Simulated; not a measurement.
# Ru4Sb12, r2SCAN: a self-consistent calculation at fixed positions

Program: an electronic-structure code (development build), plane waves with its own PAW datasets. The cell is a known structure type with other elements put in, at an estimated volume. It was generated, and needn't be a real material.

## Input

Lengths are in Å, energies in eV and positions fractional. Keys for the starting density, mixing and convergence are left out.

```yaml
crystal:
  lattice:
    - [-4.52063506, 4.52063506, 4.52063506]
    - [4.52063506, -4.52063506, 4.52063506]
    - [4.52063506, 4.52063506, -4.52063506]
  atoms:
    - { symbol: Ru, position: [0.5, 0.5, 0.5] }
    - { symbol: Ru, position: [0.0, 0.0, 0.5] }
    - { symbol: Ru, position: [0.5, 0.0, 0.0] }
    - { symbol: Ru, position: [0.0, 0.5, 0.0] }
    - { symbol: Sb, position: [0.4953, 0.1602, 0.3351] }
    - { symbol: Sb, position: [0.8251, 0.1602, 0.6649] }
    - { symbol: Sb, position: [0.5047, 0.8398, 0.6649] }
    - { symbol: Sb, position: [0.1749, 0.8398, 0.3351] }
    - { symbol: Sb, position: [0.3351, 0.4953, 0.1602] }
    - { symbol: Sb, position: [0.6649, 0.8251, 0.1602] }
    - { symbol: Sb, position: [0.6649, 0.5047, 0.8398] }
    - { symbol: Sb, position: [0.3351, 0.1749, 0.8398] }
    - { symbol: Sb, position: [0.1602, 0.3351, 0.4953] }
    - { symbol: Sb, position: [0.1602, 0.6649, 0.8251] }
    - { symbol: Sb, position: [0.8398, 0.6649, 0.5047] }
    - { symbol: Sb, position: [0.8398, 0.3351, 0.1749] }
kpoints:
  mp_grid: { grid: [3, 3, 3], shift: [0.0, 0.0, 0.0] }
magnetization:
  spin_polarized: false
scf:
  occupations: { method: methfessel_paxton, width: 0.0635 }
  lower_state_search: "off"
hamiltonian:
  pseudopotentials: { kind: paw }
  xc: r2scan
basis:
  ecutwfc: 500
```

## Result

- Free energy: -101553.0805 eV per cell, -6347.0675 eV per atom (its zero depends on the PAW datasets)
- Energy extrapolated to zero smearing: -101553.0809 eV per cell
- Valence electrons: 244
- k-points at the start of the run: 4
- Spin: not polarised

Electrons near each atom are the smooth valence density's integral over a sphere (radii in Å: Ru 1.40, Sb 1.40). The spheres may overlap, only waves up to 11 Å⁻¹ are summed, and the values aren't ionic charges.

| Atom | Electrons |
|---|---|
| Ru 1 | 15.74 |
| Ru 2 | 15.74 |
| Ru 3 | 15.74 |
| Ru 4 | 15.74 |
| Sb 5 | 13.26 |
| Sb 6 | 13.26 |
| Sb 7 | 13.26 |
| Sb 8 | 13.26 |
| Sb 9 | 13.26 |
| Sb 10 | 13.26 |
| Sb 11 | 13.26 |
| Sb 12 | 13.26 |
| Sb 13 | 13.26 |
| Sb 14 | 13.26 |
| Sb 15 | 13.26 |
| Sb 16 | 13.26 |

Long-wave Fourier components of the smooth valence density, as its integral over the cell times exp(-iG·r), in electrons:

| h k l | d, Å | Re | Im |
|---|---|---|---|
| 0 0 1 | 6.393 | -12.9 | 0.00 |
| 0 1 0 | 6.393 | -12.9 | 0.00 |
| 0 1 -1 | 6.393 | -12.9 | 0.00 |
| 1 0 0 | 6.393 | -12.9 | 0.00 |
| 1 0 -1 | 6.393 | -12.9 | 0.00 |
| 1 -1 0 | 6.393 | -12.9 | 0.00 |
| 1 1 -1 | 4.521 | -46.9 | 0.00 |
| 1 -1 1 | 4.521 | -46.9 | 0.00 |
| 1 -1 -1 | 4.521 | -46.9 | 0.00 |
| 0 1 1 | 3.691 | -12.9 | 0.00 |
| 0 1 -2 | 3.691 | -12.9 | 0.00 |
| 0 2 -1 | 3.691 | -12.9 | 0.00 |
| 1 0 1 | 3.691 | -12.9 | 0.00 |
| 1 0 -2 | 3.691 | -12.9 | 0.00 |

This state isn't known to be the ground state.
